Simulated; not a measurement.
# CaMgC2O6, a composed functional: a self-consistent calculation at fixed positions

Program: an electronic-structure code (development build), plane waves with its own PAW datasets. The cell is strained, with displaced atoms. It was generated, and needn't be a real material.

## Input

Lengths are in Å, energies in eV and positions fractional. Keys for the starting density, mixing and convergence are left out.

```yaml
crystal:
  lattice:
    - [4.836693, 0.031065, -0.082336]
    - [-2.391443, 4.155201, 0.052452]
    - [-2.500743, 1.389168, 5.34569]
  atoms:
    - { symbol: Ca, position: [0.974049, 0.016447, 0.987573] }
    - { symbol: Mg, position: [0.468997, 0.494288, 0.492996] }
    - { symbol: C, position: [0.26699, 0.808603, 0.73271] }
    - { symbol: C, position: [0.776139, 0.254104, 0.268209] }
    - { symbol: O, position: [0.478513, 0.718782, 0.723606] }
    - { symbol: O, position: [0.289613, 0.068268, 0.71347] }
    - { symbol: O, position: [0.956731, 0.499762, 0.733955] }
    - { symbol: O, position: [0.506404, 0.255958, 0.284863] }
    - { symbol: O, position: [0.718238, 0.95411, 0.292897] }
    - { symbol: O, position: [0.0473, 0.521049, 0.280463] }
kpoints:
  mp_grid: { grid: [5, 5, 4], shift: [0.0, 0.5, 0.0] }
magnetization:
  spin_polarized: false
scf:
  occupations: { method: gaussian, width: 0.0111 }
  lower_state_search: "off"
hamiltonian:
  pseudopotentials: { kind: paw }
  xc: { exchange: rpw86, correlation: lda }
basis:
  ecutwfc: 420
```

## Result

- Free energy: -7813.4066 eV per cell, -781.3407 eV per atom (its zero depends on the PAW datasets)
- Energy extrapolated to zero smearing: -7813.4066 eV per cell
- Valence electrons: 64
- k-points at the start of the run: 51
- Spin: not polarised

Electrons near each atom are the smooth valence density's integral over a sphere (radii in Å: Ca 1.40, Mg 1.40, C 1.06, O 0.95). The spheres may overlap, only waves up to 11 Å⁻¹ are summed, and the values aren't ionic charges.

| Atom | Electrons |
|---|---|
| Ca 1 | 8.52 |
| Mg 2 | 9.85 |
| C 3 | 5.84 |
| C 4 | 5.67 |
| O 5 | 5.98 |
| O 6 | 6.23 |
| O 7 | 5.79 |
| O 8 | 5.93 |
| O 9 | 6.02 |
| O 10 | 6.00 |

Long-wave Fourier components of the smooth valence density, as the integral over the cell of the density times exp(-iG·r), in electrons:

| h k l | d, Å | Re | Im |
|---|---|---|---|
| 0 0 1 | 5.298 | -7.92 | 0.40 |
| 1 -1 -1 | 4.056 | -2.31 | -0.37 |
| 1 0 0 | 4.040 | -3.47 | -0.93 |
| 0 1 0 | 4.028 | -2.20 | -1.24 |
| 1 0 -1 | 3.760 | 2.95 | 2.43 |
| 0 1 1 | 3.702 | 3.10 | 0.44 |
| 1 -1 0 | 3.637 | 1.04 | 2.17 |
| 1 -1 -2 | 2.921 | 24.7 | 2.82 |
| 0 1 -1 | 2.869 | 20.2 | -0.54 |
| 1 0 1 | 2.850 | 23.1 | 2.32 |
| 0 0 2 | 2.649 | -14.7 | 2.82 |
| 1 0 -2 | 2.570 | 3.98 | -0.54 |
| 0 1 2 | 2.535 | 1.77 | -0.85 |
| 1 -1 1 | 2.487 | 1.38 | 1.01 |

This state isn't known to be the ground state.
